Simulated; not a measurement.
# Ge8Ru8Pr, r2SCAN: a self-consistent calculation at fixed positions

Program: an electronic-structure code (development build), plane waves with its own PAW datasets. The system is an isolated atom, molecule or cluster in a periodic box.

## Input

Lengths are in Å, energies in eV and positions fractional. Keys for the starting density, mixing and convergence are left out.

```yaml
crystal:
  lattice:
    - [13.661264, 0.0, 0.0]
    - [0.0, 13.709472, 0.0]
    - [0.0, 0.0, 13.705828]
  atoms:
    - { symbol: Ge, position: [0.273236629, 0.46402741, 0.572393422] }
    - { symbol: Ru, position: [0.417495478, 0.727724174, 0.469957813] }
    - { symbol: Ru, position: [0.385248445, 0.587920872, 0.300092236] }
    - { symbol: Ge, position: [0.286818648, 0.604483972, 0.451153774] }
    - { symbol: Ru, position: [0.357321522, 0.310871001, 0.541097203] }
    - { symbol: Ge, position: [0.461038362, 0.290981901, 0.391327759] }
    - { symbol: Ru, position: [0.609883909, 0.552224451, 0.290616314] }
    - { symbol: Ge, position: [0.477648151, 0.428264905, 0.272348223] }
    - { symbol: Ru, position: [0.389961945, 0.447138919, 0.711040348] }
    - { symbol: Ge, position: [0.519497296, 0.573524071, 0.727651777] }
    - { symbol: Ru, position: [0.641037385, 0.697800873, 0.45878749] }
    - { symbol: Ge, position: [0.537529032, 0.712073319, 0.610386245] }
    - { symbol: Ru, position: [0.609964962, 0.413727984, 0.695925445] }
    - { symbol: Ru, position: [0.576196527, 0.272275826, 0.52710169] }
    - { symbol: Ge, position: [0.711656817, 0.399145403, 0.547285377] }
    - { symbol: Pr, position: [0.498303725, 0.499076305, 0.499925832] }
    - { symbol: Ge, position: [0.726763371, 0.538842512, 0.42780851] }
kpoints:
  mp_grid: { grid: [1, 1, 1], shift: [0.0, 0.0, 0.0] }
magnetization:
  spin_polarized: false
scf:
  occupations: { method: gaussian, width: 0.0746 }
  lower_state_search: standard
hamiltonian:
  pseudopotentials: { kind: paw }
  xc: r2scan
basis:
  ecutwfc: 500
```

## Result

- Free energy: -88466.3958 eV per cell, -5203.9056 eV per atom (its zero depends on the PAW datasets)
- Energy extrapolated to zero smearing: -88466.3145 eV per cell
- Valence electrons: 253
- k-points at the start of the run: 1
- Spin: not polarised

Electrons near each atom are the smooth valence density's integral over a sphere (radii in Å: Ge 1.40, Ru 1.40, Pr 1.40). The spheres may overlap, only waves up to 11 Å⁻¹ are summed, and the values aren't ionic charges.

| Atom | Electrons |
|---|---|
| Ge 1 | 12.96 |
| Ru 2 | 14.84 |
| Ru 3 | 14.82 |
| Ge 4 | 12.94 |
| Ru 5 | 14.87 |
| Ge 6 | 12.96 |
| Ru 7 | 14.85 |
| Ge 8 | 12.91 |
| Ru 9 | 14.85 |
| Ge 10 | 12.91 |
| Ru 11 | 14.82 |
| Ge 12 | 12.89 |
| Ru 13 | 14.84 |
| Ru 14 | 14.85 |
| Ge 15 | 12.90 |
| Pr 16 | 10.27 |
| Ge 17 | 12.92 |

Long-wave Fourier components of the smooth valence density, as its integral over the cell times exp(-iG·r), in electrons:

| h k l | d, Å | Re | Im |
|---|---|---|---|
| 0 1 0 | 13.710 | -164 | 1.00 |
| 0 0 1 | 13.706 | -167 | -0.39 |
| 1 0 0 | 13.661 | -171 | -1.54 |
| 0 1 1 | 9.693 | 110 | -0.39 |
| 0 1 -1 | 9.693 | 77.9 | -0.52 |
| 1 1 0 | 9.677 | 101 | 1.18 |
| 1 -1 0 | 9.677 | 105 | 1.38 |
| 1 0 1 | 9.676 | 103 | 0.51 |
| 1 0 -1 | 9.676 | 103 | 0.78 |
| 1 1 1 | 7.905 | -53.9 | -1.05 |
| 1 1 -1 | 7.905 | -41.7 | -0.49 |
| 1 -1 1 | 7.905 | -52.6 | 0.27 |
| 1 -1 -1 | 7.905 | -47.1 | -0.94 |
| 0 2 0 | 6.855 | 20.4 | 0.94 |

This state isn't known to be the ground state.
